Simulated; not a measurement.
# F6TiAg, r2SCAN: a self-consistent calculation at fixed positions

Program: an electronic-structure code (development build), plane waves with its own PAW datasets. The cell is strained, with displaced atoms. It was generated, and needn't be a real material.

## Input

Lengths are in Å, energies in eV and positions fractional. Keys for the starting density, mixing and convergence are left out.

```yaml
crystal:
  lattice:
    - [5.095233, -0.052187, -0.005285]
    - [-2.475244, 4.515284, 0.01623]
    - [-0.098824, -2.95051, 4.781936]
  atoms:
    - { symbol: F, position: [0.536828, 0.419201, 0.731627] }
    - { symbol: F, position: [0.374974, 0.509556, 0.278486] }
    - { symbol: Ti, position: [0.522126, 0.989926, 0.495798], spin: 1.0 }
    - { symbol: F, position: [0.299071, 0.894303, 0.759623] }
    - { symbol: F, position: [0.725795, 0.098725, 0.27218] }
    - { symbol: F, position: [0.86944, 0.127209, 0.68964] }
    - { symbol: F, position: [0.140873, 0.876697, 0.281549] }
    - { symbol: Ag, position: [0.021617, 0.013025, 0.001358] }
kpoints:
  mp_grid: { grid: [4, 5, 4], shift: [0.0, 0.0, 0.5] }
magnetization:
  spin_polarized: true
scf:
  occupations: { method: fermi_dirac }
hamiltonian:
  pseudopotentials: { kind: paw }
  xc: r2scan
basis:
  ecutwfc: 500
```

## Result

- Free energy: -14970.5265 eV per cell, -1871.3158 eV per atom (its zero depends on the PAW datasets)
- Energy extrapolated to zero smearing: -14970.4859 eV per cell
- Valence electrons: 73
- k-points at the start of the run: 40
- Spin: collinear
- Total spin moment of the cell: about 1.0 μB

Electrons near each atom are the smooth valence density's integral over a sphere (radii in Å: F 0.96, Ti 1.40, Ag 1.40). The spheres may overlap, only waves up to 11 Å⁻¹ are summed, and the values aren't ionic charges. The spin moments are the program's own, from other spheres that don't overlap.

| Atom | Electrons | Spin moment, μB |
|---|---|---|
| F 1 | 6.69 | 0.07 |
| F 2 | 6.77 | 0.08 |
| Ti 3 | 12.76 | 0.00 |
| F 4 | 6.73 | 0.11 |
| F 5 | 6.79 | 0.04 |
| F 6 | 6.81 | 0.01 |
| F 7 | 6.74 | 0.04 |
| Ag 8 | 17.86 | 0.58 |

Long-wave Fourier components of the smooth valence density, as the integral over the cell of the density times exp(-iG·r), in electrons:

| h k l | d, Å | Re | Im |
|---|---|---|---|
| 0 0 1 | 4.791 | 0.47 | -0.58 |
| 0 1 -1 | 4.271 | 0.68 | 0.20 |
| 1 -1 0 | 4.244 | 4.87 | 2.25 |
| 1 0 0 | 4.239 | 1.11 | -3.94 |
| 0 1 0 | 3.828 | 29.4 | -3.09 |
| 1 0 -1 | 3.786 | 24.0 | -1.87 |
| 1 -1 1 | 3.738 | 26.0 | -4.53 |
| 1 -1 -1 | 2.810 | 13.8 | -3.94 |
| 0 1 -2 | 2.789 | 17.8 | 0.66 |
| 1 0 1 | 2.788 | 15.3 | -5.77 |
| 1 1 -1 | 2.587 | 2.58 | -4.96 |
| 1 -2 1 | 2.574 | 6.17 | -0.18 |
| 2 -1 0 | 2.547 | 1.87 | -3.79 |
| 0 1 1 | 2.434 | 7.15 | 0.14 |

This state isn't known to be the ground state.
